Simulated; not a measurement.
# Er4F12, PBE: a self-consistent calculation at fixed positions

Program: an electronic-structure code (development build), plane waves with its own PAW datasets. The cell matches entry 4030804 of the Crystallography Open Database, at 0.980 times its volume per atom.

## Input

Lengths are in Å, energies in eV and positions fractional. Keys for the starting density, mixing and convergence are left out.

```yaml
crystal:
  lattice:
    - [6.297647, 0.0, 0.0]
    - [0.0, 6.787277, 0.0]
    - [0.0, 0.0, 4.341513]
  atoms:
    - { symbol: Er, position: [0.3677, 0.25, 0.0608] }
    - { symbol: Er, position: [0.1323, 0.75, 0.5608] }
    - { symbol: Er, position: [0.8677, 0.25, 0.4392] }
    - { symbol: Er, position: [0.6323, 0.75, 0.9392] }
    - { symbol: F, position: [0.5228, 0.25, 0.5875] }
    - { symbol: F, position: [0.9772, 0.75, 0.0875] }
    - { symbol: F, position: [0.0228, 0.25, 0.9125] }
    - { symbol: F, position: [0.4772, 0.75, 0.4125] }
    - { symbol: F, position: [0.1638, 0.0639, 0.3781] }
    - { symbol: F, position: [0.3362, 0.9361, 0.8781] }
    - { symbol: F, position: [0.6638, 0.4361, 0.1219] }
    - { symbol: F, position: [0.8362, 0.5639, 0.6219] }
    - { symbol: F, position: [0.8362, 0.9361, 0.6219] }
    - { symbol: F, position: [0.6638, 0.0639, 0.1219] }
    - { symbol: F, position: [0.3362, 0.5639, 0.8781] }
    - { symbol: F, position: [0.1638, 0.4361, 0.3781] }
kpoints:
  mp_grid: { grid: [3, 3, 4], shift: [0.0, 0.0, 0.0] }
magnetization:
  spin_polarized: false
scf:
  occupations: { method: fermi_dirac }
  lower_state_search: "off"
hamiltonian:
  pseudopotentials: { kind: paw }
  xc: pbe
basis:
  ecutwfc: 420
```

## Result

- Free energy: -58069.2564 eV per cell, -3629.3285 eV per atom (its zero depends on the PAW datasets)
- Energy extrapolated to zero smearing: -58067.9392 eV per cell
- Valence electrons: 172
- k-points at the start of the run: 12
- Spin: not polarised

Electrons near each atom are the smooth valence density's integral over a sphere (radii in Å: Er 1.40, F 0.96). The spheres may overlap, only waves up to 11 Å⁻¹ are summed, and the values aren't ionic charges.

| Atom | Electrons |
|---|---|
| Er 1 | 19.93 |
| Er 2 | 19.93 |
| Er 3 | 19.93 |
| Er 4 | 19.93 |
| F 5 | 6.74 |
| F 6 | 6.74 |
| F 7 | 6.74 |
| F 8 | 6.74 |
| F 9 | 6.76 |
| F 10 | 6.76 |
| F 11 | 6.76 |
| F 12 | 6.76 |
| F 13 | 6.76 |
| F 14 | 6.76 |
| F 15 | 6.76 |
| F 16 | 6.76 |

Long-wave Fourier components of the smooth valence density, as its integral over the cell times exp(-iG·r), in electrons:

| h k l | d, Å | Re | Im |
|---|---|---|---|
| 0 1 1 | 3.657 | -24.4 | 0.00 |
| 0 1 -1 | 3.657 | 24.4 | 0.00 |
| 1 0 1 | 3.574 | -37.3 | 0.00 |
| 1 0 -1 | 3.574 | -37.3 | 0.00 |
| 0 2 0 | 3.394 | -52.8 | 0.00 |
| 1 1 1 | 3.163 | -32.6 | 0.00 |
| 1 1 -1 | 3.163 | -32.6 | 0.00 |
| 1 -1 1 | 3.163 | 32.6 | 0.00 |
| 1 -1 -1 | 3.163 | 32.6 | 0.00 |
| 2 0 0 | 3.149 | -4.83 | 0.00 |
| 2 1 0 | 2.856 | 34.6 | 0.00 |
| 2 -1 0 | 2.856 | -34.6 | 0.00 |
| 2 0 1 | 2.549 | -2.45 | 0.00 |
| 2 0 -1 | 2.549 | 2.45 | 0.00 |

This state isn't known to be the ground state.
